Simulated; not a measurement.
# Ir4V4, r2SCAN: a self-consistent calculation at fixed positions

Program: an electronic-structure code (development build), plane waves with its own PAW datasets. The cell is a slab in vacuum. It was generated, and needn't be a real material.

## Input

Lengths are in Å, energies in eV and positions fractional. Keys for the starting density, mixing and convergence are left out.

```yaml
crystal:
  lattice:
    - [2.739604, 0.0, 0.0]
    - [-0.017064, -4.382289, 0.0]
    - [0.0, 0.0, 20.052756]
  atoms:
    - { symbol: Ir, position: [0.496792, 0.741927, 0.052396] }
    - { symbol: Ir, position: [0.510803, 0.622666, 0.262785] }
    - { symbol: Ir, position: [0.469785, 0.116257, 0.170029] }
    - { symbol: Ir, position: [0.480401, 0.970315, 0.386321] }
    - { symbol: V, position: [0.035161, 0.23465, 0.06427] }
    - { symbol: V, position: [0.961519, 0.110684, 0.272645] }
    - { symbol: V, position: [0.981655, 0.652064, 0.150201] }
    - { symbol: V, position: [0.953329, 0.451219, 0.374142] }
kpoints:
  mp_grid: { grid: [7, 4, 1], shift: [0.0, 0.5, 0.0] }
magnetization:
  spin_polarized: false
scf:
  occupations: { method: fermi_dirac, width: 0.06 }
  lower_state_search: "off"
hamiltonian:
  pseudopotentials: { kind: paw }
  xc: r2scan
basis:
  ecutwfc: 500
```

## Result

- Free energy: -59462.7724 eV per cell, -7432.8466 eV per atom (its zero depends on the PAW datasets)
- Energy extrapolated to zero smearing: -59462.7170 eV per cell
- Valence electrons: 120
- k-points at the start of the run: 14
- Spin: not polarised

Electrons near each atom are the smooth valence density's integral over a sphere (radii in Å: Ir 1.40, V 1.40). The spheres may overlap, only waves up to 11 Å⁻¹ are summed, and the values aren't ionic charges.

| Atom | Electrons |
|---|---|
| Ir 1 | 16.27 |
| Ir 2 | 16.32 |
| Ir 3 | 16.50 |
| Ir 4 | 16.07 |
| V 5 | 12.54 |
| V 6 | 12.83 |
| V 7 | 12.97 |
| V 8 | 12.40 |

Long-wave Fourier components of the smooth valence density, as its integral over the cell times exp(-iG·r), in electrons:

| h k l | d, Å | Re | Im |
|---|---|---|---|
| 0 0 1 | 20.053 | 18.4 | -85.1 |
| 0 0 2 | 10.026 | -16.9 | -9.80 |
| 0 0 3 | 6.684 | 11.2 | -21.6 |
| 0 0 4 | 5.013 | -13.6 | -12.0 |
| 0 1 0 | 4.382 | 5.66 | 4.30 |
| 0 1 1 | 4.281 | -0.52 | 0.48 |
| 0 1 -1 | 4.281 | -3.00 | 8.01 |
| 0 1 2 | 4.016 | 2.64 | 3.60 |
| 0 1 -2 | 4.016 | -2.03 | 2.12 |
| 0 0 5 | 4.011 | 8.68 | -7.81 |
| 0 1 3 | 3.665 | -1.55 | -1.00 |
| 0 1 -3 | 3.665 | -4.06 | 5.34 |
| 0 0 6 | 3.342 | -12.8 | -19.2 |
| 0 1 4 | 3.299 | -0.31 | 9.45 |

This state isn't known to be the ground state.
